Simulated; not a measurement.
# S2BrK, a composed functional with spin-orbit coupling: a self-consistent calculation at fixed positions

Program: an electronic-structure code (development build), plane waves with its own PAW datasets. The cell is a known structure type with other elements put in, at an estimated volume. It was generated, and needn't be a real material.

## Input

Lengths are in Å, energies in eV and positions fractional. Keys for the starting density, mixing and convergence are left out.

```yaml
crystal:
  lattice:
    - [2.049606, 3.55002, 0.0]
    - [-2.049606, 3.55002, 0.0]
    - [0.0, -2.36668, 7.350019]
  atoms:
    - { symbol: S, position: [0.23501, 0.23501, 0.70503] }
    - { symbol: S, position: [0.76499, 0.76499, 0.29497] }
    - { symbol: Br, position: [0.5, 0.5, 0.5] }
    - { symbol: K, position: [0.0, 0.0, 0.0] }
kpoints:
  mp_grid: { grid: [3, 3, 1], shift: [0, 0, 0] }
magnetization:
  noncollinear: true
  spin_orbit: true
scf:
  occupations: { method: fermi_dirac }
hamiltonian:
  pseudopotentials: { kind: paw_fr }
  xc:
    exchange: pbe
    correlation: pbe
    exx: { coeff: 0.289, omega: 0.164 }
basis:
  ecutwfc: 420
```

## Result

The hybrid ran on the mesh above. Its free energy and density were then corrected to a 5×5×3 mesh, by adding the change that a PBE run showed between the two meshes.

- Free energy: -6125.8893 eV per cell, -1531.4723 eV per atom (its zero depends on the PAW datasets)
- Valence electrons: 28
- k-points at the start of the run: 4
- Spin: spinor wavefunctions, with every site's spin moment under 0.01 μB

Electrons near each atom are the smooth valence density's integral over a sphere (radii in Å: S 1.32, Br 1.40, K 1.40). The spheres may overlap, only waves up to 11 Å⁻¹ are summed, and the values aren't ionic charges.

| Atom | Electrons |
|---|---|
| S 1 | 5.04 |
| S 2 | 5.04 |
| Br 3 | 5.73 |
| K 4 | 7.85 |

Long-wave Fourier components of the smooth valence density, as its integral over the cell times exp(-iG·r), in electrons:

| h k l | d, Å | Re | Im |
|---|---|---|---|
| 0 0 1 | 7.350 | -1.03 | 0.00 |
| 0 0 2 | 3.675 | 3.67 | 0.00 |
| 0 1 0 | 3.505 | 2.88 | 0.00 |
| 1 0 0 | 3.505 | 2.88 | 0.00 |
| 1 1 -1 | 3.505 | 2.87 | 0.00 |
| 0 1 -1 | 3.379 | 2.71 | 0.00 |
| 1 0 -1 | 3.379 | 2.71 | 0.00 |
| 1 1 0 | 3.379 | 2.71 | 0.00 |
| 0 1 1 | 2.985 | 12.5 | 0.00 |
| 1 0 1 | 2.985 | 12.5 | 0.00 |
| 1 1 -2 | 2.985 | 12.5 | 0.00 |
| 0 1 -2 | 2.765 | 4.35 | 0.00 |
| 1 0 -2 | 2.765 | 4.35 | 0.00 |
| 1 1 1 | 2.765 | 4.33 | 0.00 |

A later search on this cell and these settings reached a lower state, so the state above isn't the ground state.
